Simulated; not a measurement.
# MgWO6Sr2, a composed functional: a self-consistent calculation at fixed positions

Program: an electronic-structure code (development build), plane waves with its own PAW datasets. The cell is a known structure type with other elements put in, then strained and with its atoms displaced. It was generated, and needn't be a real material.

## Input

Lengths are in Å, energies in eV and positions fractional. Keys for the starting density, mixing and convergence are left out.

```yaml
crystal:
  lattice:
    - [0.210553, 3.904425, 3.889681]
    - [4.092946, 0.063038, 4.037196]
    - [3.953932, 3.912926, 0.202052]
  atoms:
    - { symbol: Mg, position: [0.502509, 0.496179, 0.502386] }
    - { symbol: W, position: [0.006533, 0.991308, 0.000856] }
    - { symbol: O, position: [0.720477, 0.280865, 0.276334] }
    - { symbol: O, position: [0.285471, 0.722811, 0.268675] }
    - { symbol: O, position: [0.268512, 0.728245, 0.724792] }
    - { symbol: O, position: [0.723459, 0.276335, 0.721938] }
    - { symbol: O, position: [0.27553, 0.274619, 0.715852] }
    - { symbol: O, position: [0.722546, 0.731201, 0.268914] }
    - { symbol: Sr, position: [0.245726, 0.252654, 0.2501] }
    - { symbol: Sr, position: [0.749988, 0.746999, 0.748008] }
kpoints:
  mp_grid: { grid: [4, 4, 4], shift: [0.5, 0.0, 0.5] }
magnetization:
  spin_polarized: false
scf:
  occupations: { method: fermi_dirac }
  lower_state_search: "off"
hamiltonian:
  pseudopotentials: { kind: paw }
  xc: { exchange: { b88: 0.44, rpbe: 0.56 }, correlation: pbe }
basis:
  ecutwfc: 420
```

## Result

- Free energy: -22859.9930 eV per cell, -2285.9993 eV per atom (its zero depends on the PAW datasets)
- Energy extrapolated to zero smearing: -22859.9909 eV per cell
- Valence electrons: 80
- k-points at the start of the run: 32
- Spin: not polarised

Electrons near each atom are the smooth valence density's integral over a sphere (radii in Å: Mg 1.40, W 1.40, O 0.95, Sr 1.40). The spheres may overlap, only waves up to 11 Å⁻¹ are summed, and the values aren't ionic charges.

| Atom | Electrons |
|---|---|
| Mg 1 | 13.41 |
| W 2 | 12.22 |
| O 3 | 5.70 |
| O 4 | 5.71 |
| O 5 | 5.70 |
| O 6 | 5.72 |
| O 7 | 5.71 |
| O 8 | 5.71 |
| Sr 9 | 8.09 |
| Sr 10 | 8.09 |

Long-wave Fourier components of the smooth valence density, as its integral over the cell times exp(-iG·r), in electrons:

| h k l | d, Å | Re | Im |
|---|---|---|---|
| 1 1 1 | 4.667 | -3.34 | 0.08 |
| 0 1 0 | 4.568 | -3.62 | 0.36 |
| 0 0 1 | 4.355 | -3.61 | -0.04 |
| 1 0 0 | 4.343 | -3.74 | -0.23 |
| 0 1 1 | 3.906 | 15.7 | 1.38 |
| 1 0 1 | 3.876 | 15.7 | -0.05 |
| 1 1 0 | 3.850 | 15.6 | -0.07 |
| 1 2 1 | 2.874 | 14.6 | 0.88 |
| 1 1 2 | 2.776 | 14.1 | 0.53 |
| 2 1 1 | 2.750 | 14.1 | 0.07 |
| 1 -1 0 | 2.728 | 13.9 | -0.86 |
| 0 1 -1 | 2.714 | 13.7 | 1.16 |
| 1 0 -1 | 2.627 | 13.2 | -0.61 |
| 1 2 2 | 2.426 | 0.40 | 0.10 |

This state isn't known to be the ground state.
